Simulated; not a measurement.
# Ga2O6La2, r2SCAN: a self-consistent calculation at fixed positions

Program: an electronic-structure code (development build), plane waves with its own PAW datasets. The cell is strained, with displaced atoms. It was generated, and needn't be a real material.

## Input

Lengths are in Å, energies in eV and positions fractional. Keys for the starting density, mixing and convergence are left out.

```yaml
crystal:
  lattice:
    - [2.771022, 1.546863, 4.491549]
    - [-2.732882, 1.57663, 4.457304]
    - [0.044849, -3.23332, 4.513677]
  atoms:
    - { symbol: Ga, position: [0.987235, 0.995154, 0.985364] }
    - { symbol: Ga, position: [0.492834, 0.480732, 0.496691] }
    - { symbol: O, position: [0.821584, 0.727639, 0.236252] }
    - { symbol: O, position: [0.243759, 0.831862, 0.678748] }
    - { symbol: O, position: [0.673058, 0.283936, 0.814431] }
    - { symbol: O, position: [0.188933, 0.253475, 0.770849] }
    - { symbol: O, position: [0.706746, 0.16661, 0.324189] }
    - { symbol: O, position: [0.313868, 0.719944, 0.234159] }
    - { symbol: La, position: [0.208896, 0.246635, 0.269533] }
    - { symbol: La, position: [0.791119, 0.731575, 0.733841] }
kpoints:
  mp_grid: { grid: [4, 4, 4], shift: [0.0, 0.5, 0.5] }
magnetization:
  spin_polarized: false
scf:
  occupations: { method: gaussian, width: 0.0705 }
  lower_state_search: "off"
hamiltonian:
  pseudopotentials: { kind: paw }
  xc: r2scan
basis:
  ecutwfc: 500
```

## Result

- Free energy: -23533.2466 eV per cell, -2353.3247 eV per atom (its zero depends on the PAW datasets)
- Energy extrapolated to zero smearing: -23533.2466 eV per cell
- Valence electrons: 84
- k-points at the start of the run: 32
- Spin: not polarised

Electrons near each atom are the smooth valence density's integral over a sphere (radii in Å: Ga 1.40, O 0.95, La 1.40). The spheres may overlap, only waves up to 11 Å⁻¹ are summed, and the values aren't ionic charges.

| Atom | Electrons |
|---|---|
| Ga 1 | 13.90 |
| Ga 2 | 13.09 |
| O 3 | 5.85 |
| O 4 | 5.81 |
| O 5 | 5.76 |
| O 6 | 5.83 |
| O 7 | 5.78 |
| O 8 | 5.79 |
| La 9 | 8.18 |
| La 10 | 8.16 |

Long-wave Fourier components of the smooth valence density, as the integral over the cell of the density times exp(-iG·r), in electrons:

| h k l | d, Å | Re | Im |
|---|---|---|---|
| 0 0 1 | 4.540 | -2.48 | 0.33 |
| 0 1 0 | 4.490 | 1.78 | -0.98 |
| 1 1 1 | 4.487 | 3.13 | 0.37 |
| 1 0 0 | 4.484 | 1.85 | -0.19 |
| 1 0 1 | 3.941 | 18.0 | 4.56 |
| 0 1 1 | 3.877 | 17.7 | 0.91 |
| 1 1 0 | 3.875 | 17.3 | 3.38 |
| 0 1 -1 | 2.777 | 11.7 | -0.99 |
| 1 1 2 | 2.776 | 16.0 | 5.60 |
| 1 -1 0 | 2.752 | 16.5 | -2.94 |
| 1 0 -1 | 2.751 | 15.5 | 0.32 |
| 2 1 1 | 2.749 | 16.2 | 8.11 |
| 1 2 1 | 2.731 | 16.5 | 2.74 |
| 1 0 2 | 2.383 | -7.78 | 0.91 |

This state isn't known to be the ground state.
